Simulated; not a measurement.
# Cu3N, PBE0: a self-consistent calculation at fixed positions

Program: an electronic-structure code (development build), plane waves with its own PAW datasets. The cell matches entry 1010167 of the Crystallography Open Database, at 0.988 times its volume per atom.

## Input

Lengths are in Å, energies in eV and positions fractional. Keys for the starting density, mixing and convergence are left out.

```yaml
crystal:
  lattice:
    - [3.79155672, 0.0, 0.0]
    - [0.0, 3.79155672, 0.0]
    - [0.0, 0.0, 3.79155672]
  atoms:
    - { symbol: Cu, position: [0.5, 0.0, 0.0], spin: 1.0 }
    - { symbol: Cu, position: [0.0, 0.5, 0.0], spin: 1.0 }
    - { symbol: Cu, position: [0.0, 0.0, 0.5], spin: 1.0 }
    - { symbol: "N", position: [0.0, 0.0, 0.0] }
kpoints:
  mp_grid: { grid: [3, 3, 3], shift: [0, 0, 0] }
magnetization:
  spin_polarized: true
scf:
  occupations: { method: fermi_dirac }
hamiltonian:
  pseudopotentials: { kind: paw }
  xc: pbe0
basis:
  ecutwfc: 420
```

## Result

The hybrid ran on the mesh above. Its free energy and density were then corrected to a 5×5×5 mesh, by adding the change that a PBE run showed between the two meshes.

- Free energy: -20255.9646 eV per cell, -5063.9912 eV per atom (its zero depends on the PAW datasets)
- Valence electrons: 62
- k-points at the start of the run: 4
- Spin: collinear, with every site's spin moment under 0.01 μB

Electrons near each atom are the smooth valence density's integral over a sphere (radii in Å: Cu 1.40, N 1.02). The spheres may overlap, only waves up to 11 Å⁻¹ are summed, and the values aren't ionic charges.

| Atom | Electrons |
|---|---|
| Cu 1 | 19.18 |
| Cu 2 | 19.18 |
| Cu 3 | 19.18 |
| N 4 | 5.15 |

Long-wave Fourier components of the smooth valence density, as its integral over the cell times exp(-iG·r), in electrons:

| h k l | d, Å | Re | Im |
|---|---|---|---|
| 0 0 1 | 3.792 | 19.8 | 0.00 |
| 0 1 0 | 3.792 | 19.8 | 0.00 |
| 1 0 0 | 3.792 | 19.8 | 0.00 |
| 0 1 1 | 2.681 | -10.8 | 0.00 |
| 0 1 -1 | 2.681 | -10.8 | 0.00 |
| 1 0 1 | 2.681 | -10.8 | 0.00 |
| 1 0 -1 | 2.681 | -10.8 | 0.00 |
| 1 1 0 | 2.681 | -10.8 | 0.00 |
| 1 -1 0 | 2.681 | -10.8 | 0.00 |
| 1 1 1 | 2.189 | -34.4 | 0.00 |
| 1 1 -1 | 2.189 | -34.4 | 0.00 |
| 1 -1 1 | 2.189 | -34.4 | 0.00 |
| 1 -1 -1 | 2.189 | -34.4 | 0.00 |
| 0 0 2 | 1.896 | 34.7 | 0.00 |

This state isn't known to be the ground state.
